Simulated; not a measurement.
# LiRhF6, PBEsol: a self-consistent calculation at fixed positions

Program: an electronic-structure code (development build), plane waves with its own PAW datasets. The cell matches entry 1531406 of the Crystallography Open Database, at 1.025 times its volume per atom.

## Input

Lengths are in Å, energies in eV and positions fractional. Keys for the starting density, mixing and convergence are left out.

```yaml
crystal:
  lattice:
    - [2.530925, 4.383687, 0.0]
    - [-2.530925, 4.383687, 0.0]
    - [0.0, -2.922458, 4.557115]
  atoms:
    - { symbol: Li, position: [0.5, 0.5, 0.5] }
    - { symbol: Rh, position: [0.0, 0.0, 0.0] }
    - { symbol: F, position: [0.2352, 0.8902, 0.7615] }
    - { symbol: F, position: [0.6361, 0.2352, 0.7615] }
    - { symbol: F, position: [0.8902, 0.6361, 0.7615] }
    - { symbol: F, position: [0.7648, 0.1098, 0.2385] }
    - { symbol: F, position: [0.3639, 0.7648, 0.2385] }
    - { symbol: F, position: [0.1098, 0.3639, 0.2385] }
kpoints:
  mp_grid: { grid: [4, 4, 4], shift: [0.0, 0.0, 0.5] }
magnetization:
  spin_polarized: false
scf:
  occupations: { method: fermi_dirac }
  lower_state_search: "off"
hamiltonian:
  pseudopotentials: { kind: paw }
  xc: pbesol
basis:
  ecutwfc: 420
```

## Result

- Free energy: -11342.2143 eV per cell, -1417.7768 eV per atom (its zero depends on the PAW datasets)
- Energy extrapolated to zero smearing: -11342.0551 eV per cell
- Valence electrons: 62
- k-points at the start of the run: 12
- Spin: not polarised

Electrons near each atom are the smooth valence density's integral over a sphere (radii in Å: Li 1.40, Rh 1.40, F 0.96). The spheres may overlap, only waves up to 11 Å⁻¹ are summed, and the values aren't ionic charges.

| Atom | Electrons |
|---|---|
| Li 1 | 3.17 |
| Rh 2 | 17.38 |
| F 3 | 6.67 |
| F 4 | 6.67 |
| F 5 | 6.67 |
| F 6 | 6.67 |
| F 7 | 6.67 |
| F 8 | 6.67 |

Long-wave Fourier components of the smooth valence density, as its integral over the cell times exp(-iG·r), in electrons:

| h k l | d, Å | Re | Im |
|---|---|---|---|
| 0 0 1 | 4.557 | 13.7 | 0.00 |
| 0 1 0 | 4.174 | 13.1 | 0.00 |
| 1 0 0 | 4.174 | 13.1 | 0.00 |
| 1 1 -1 | 4.174 | 13.1 | 0.00 |
| 0 1 -1 | 3.690 | 18.7 | 0.00 |
| 1 0 -1 | 3.690 | 18.7 | 0.00 |
| 1 1 0 | 3.690 | 18.7 | 0.00 |
| 0 1 1 | 2.695 | 7.26 | 0.00 |
| 1 0 1 | 2.695 | 7.26 | 0.00 |
| 1 1 -2 | 2.695 | 7.26 | 0.00 |
| 1 2 -1 | 2.531 | -3.05 | 0.00 |
| 1 -1 0 | 2.531 | -3.05 | 0.00 |
| 2 1 -1 | 2.531 | -3.05 | 0.00 |
| 1 1 1 | 2.320 | 5.09 | 0.00 |

This state isn't known to be the ground state.
